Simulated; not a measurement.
# Te3AlB4, PBE: a self-consistent calculation at fixed positions

Program: an electronic-structure code (development build), plane waves with its own PAW datasets. The cell is a known structure type with other elements put in, at an estimated volume. It was generated, and needn't be a real material.

## Input

Lengths are in Å, energies in eV and positions fractional. Keys for the starting density, mixing and convergence are left out.

```yaml
crystal:
  lattice:
    - [3.634828, 0.0, 0.0]
    - [0.0, 9.770124, 0.0]
    - [0.0, 0.0, 3.610433]
  atoms:
    - { symbol: Te, position: [0.0, 0.312, 0.0] }
    - { symbol: Te, position: [0.0, 0.688, 0.0] }
    - { symbol: Al, position: [0.5, 0.5, 0.5] }
    - { symbol: B, position: [0.5, 0.212, 0.5] }
    - { symbol: B, position: [0.5, 0.788, 0.5] }
    - { symbol: B, position: [0.0, 0.106, 0.5] }
    - { symbol: B, position: [0.0, 0.894, 0.5] }
    - { symbol: Te, position: [0.5, 0.0, 0.0] }
kpoints:
  mp_grid: { grid: [5, 2, 5], shift: [0.0, 0.0, 0.0] }
magnetization:
  spin_polarized: false
scf:
  occupations: { method: fermi_dirac }
  lower_state_search: "off"
hamiltonian:
  pseudopotentials: { kind: paw }
  xc: pbe
basis:
  ecutwfc: 420
```

## Result

- Free energy: -22091.2048 eV per cell, -2761.4006 eV per atom (its zero depends on the PAW datasets)
- Energy extrapolated to zero smearing: -22091.1363 eV per cell
- Valence electrons: 63
- k-points at the start of the run: 18
- Spin: not polarised

Electrons near each atom are the smooth valence density's integral over a sphere (radii in Å: Te 1.40, Al 1.40, B 1.15). The spheres may overlap, only waves up to 11 Å⁻¹ are summed, and the values aren't ionic charges.

| Atom | Electrons |
|---|---|
| Te 1 | 14.01 |
| Te 2 | 14.01 |
| Al 3 | 1.77 |
| B 4 | 2.44 |
| B 5 | 2.44 |
| B 6 | 2.52 |
| B 7 | 2.52 |
| Te 8 | 14.03 |

Long-wave Fourier components of the smooth valence density, as its integral over the cell times exp(-iG·r), in electrons:

| h k l | d, Å | Re | Im |
|---|---|---|---|
| 0 1 0 | 9.770 | 6.70 | 0.00 |
| 0 2 0 | 4.885 | -6.67 | 0.00 |
| 1 0 0 | 3.635 | 9.92 | 0.00 |
| 0 0 1 | 3.610 | 24.6 | 0.00 |
| 1 1 0 | 3.407 | -15.7 | 0.00 |
| 1 -1 0 | 3.407 | -15.7 | 0.00 |
| 0 1 1 | 3.387 | -0.03 | 0.00 |
| 0 1 -1 | 3.387 | -0.03 | 0.00 |
| 0 3 0 | 3.257 | 24.6 | 0.00 |
| 1 2 0 | 2.916 | -19.6 | 0.00 |
| 1 -2 0 | 2.916 | -19.6 | 0.00 |
| 0 2 1 | 2.904 | -2.59 | 0.00 |
| 0 2 -1 | 2.904 | -2.59 | 0.00 |
| 1 0 1 | 2.562 | 8.13 | 0.00 |

This state isn't known to be the ground state.
